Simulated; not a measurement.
# Pd4Er4Sn4, PBE: a self-consistent calculation at fixed positions

Program: an electronic-structure code (development build), plane waves with its own PAW datasets. The cell is a known structure type with other elements put in, then strained and with its atoms displaced. It was generated, and needn't be a real material.

## Input

Lengths are in Å, energies in eV and positions fractional. Keys for the starting density, mixing and convergence are left out.

```yaml
crystal:
  lattice:
    - [7.349279, -0.026589, -0.019546]
    - [-0.017054, 4.573868, 0.042678]
    - [-0.021572, 0.073438, 8.060634]
  atoms:
    - { symbol: Pd, position: [0.187054, 0.262307, 0.094292] }
    - { symbol: Pd, position: [0.30274, 0.731919, 0.564269] }
    - { symbol: Pd, position: [0.693983, 0.264192, 0.449105] }
    - { symbol: Pd, position: [0.812421, 0.717271, 0.943755] }
    - { symbol: Er, position: [0.014073, 0.283223, 0.720505] }
    - { symbol: Er, position: [0.502154, 0.775064, 0.207316] }
    - { symbol: Er, position: [0.493759, 0.271642, 0.813007] }
    - { symbol: Er, position: [0.948873, 0.760259, 0.312463] }
    - { symbol: Sn, position: [0.276942, 0.227289, 0.423276] }
    - { symbol: Sn, position: [0.202527, 0.679691, 0.931725] }
    - { symbol: Sn, position: [0.788375, 0.199491, 0.10739] }
    - { symbol: Sn, position: [0.713745, 0.760904, 0.59893] }
kpoints:
  mp_grid: { grid: [3, 4, 3], shift: [0.0, 0.0, 0.0] }
magnetization:
  spin_polarized: false
scf:
  occupations: { method: fermi_dirac }
  lower_state_search: "off"
hamiltonian:
  pseudopotentials: { kind: paw }
  xc: pbe
basis:
  ecutwfc: 420
```

## Result

- Free energy: -100340.5464 eV per cell, -8361.7122 eV per atom (its zero depends on the PAW datasets)
- Energy extrapolated to zero smearing: -100339.3896 eV per cell
- Valence electrons: 216
- k-points at the start of the run: 19
- Spin: not polarised

Electrons near each atom are the smooth valence density's integral over a sphere (radii in Å: Pd 1.40, Er 1.40, Sn 1.40). The spheres may overlap, only waves up to 11 Å⁻¹ are summed, and the values aren't ionic charges.

| Atom | Electrons |
|---|---|
| Pd 1 | 17.47 |
| Pd 2 | 17.36 |
| Pd 3 | 17.39 |
| Pd 4 | 17.36 |
| Er 5 | 20.00 |
| Er 6 | 19.98 |
| Er 7 | 19.95 |
| Er 8 | 20.05 |
| Sn 9 | 12.44 |
| Sn 10 | 12.58 |
| Sn 11 | 12.48 |
| Sn 12 | 12.45 |

Long-wave Fourier components of the smooth valence density, as the integral over the cell of the density times exp(-iG·r), in electrons:

| h k l | d, Å | Re | Im |
|---|---|---|---|
| 0 0 1 | 8.059 | -0.11 | -3.07 |
| 1 0 0 | 7.349 | 2.29 | 4.04 |
| 1 0 -1 | 5.445 | 1.67 | -1.49 |
| 1 0 1 | 5.416 | 12.1 | -1.08 |
| 0 1 0 | 4.573 | -8.35 | -0.38 |
| 0 0 2 | 4.030 | 0.31 | 0.13 |
| 0 1 1 | 4.009 | 16.8 | -16.2 |
| 0 1 -1 | 3.946 | -25.1 | 11.5 |
| 1 -1 0 | 3.896 | 4.28 | 6.32 |
| 1 1 0 | 3.870 | -12.7 | 5.36 |
| 2 0 0 | 3.675 | -12.0 | 5.32 |
| 1 0 -2 | 3.541 | 6.44 | -3.53 |
| 1 -1 -1 | 3.533 | 8.88 | 8.60 |
| 1 0 2 | 3.526 | -7.99 | -0.86 |

This state isn't known to be the ground state. Spin polarisation was switched off, and a magnetic state may lie much lower.
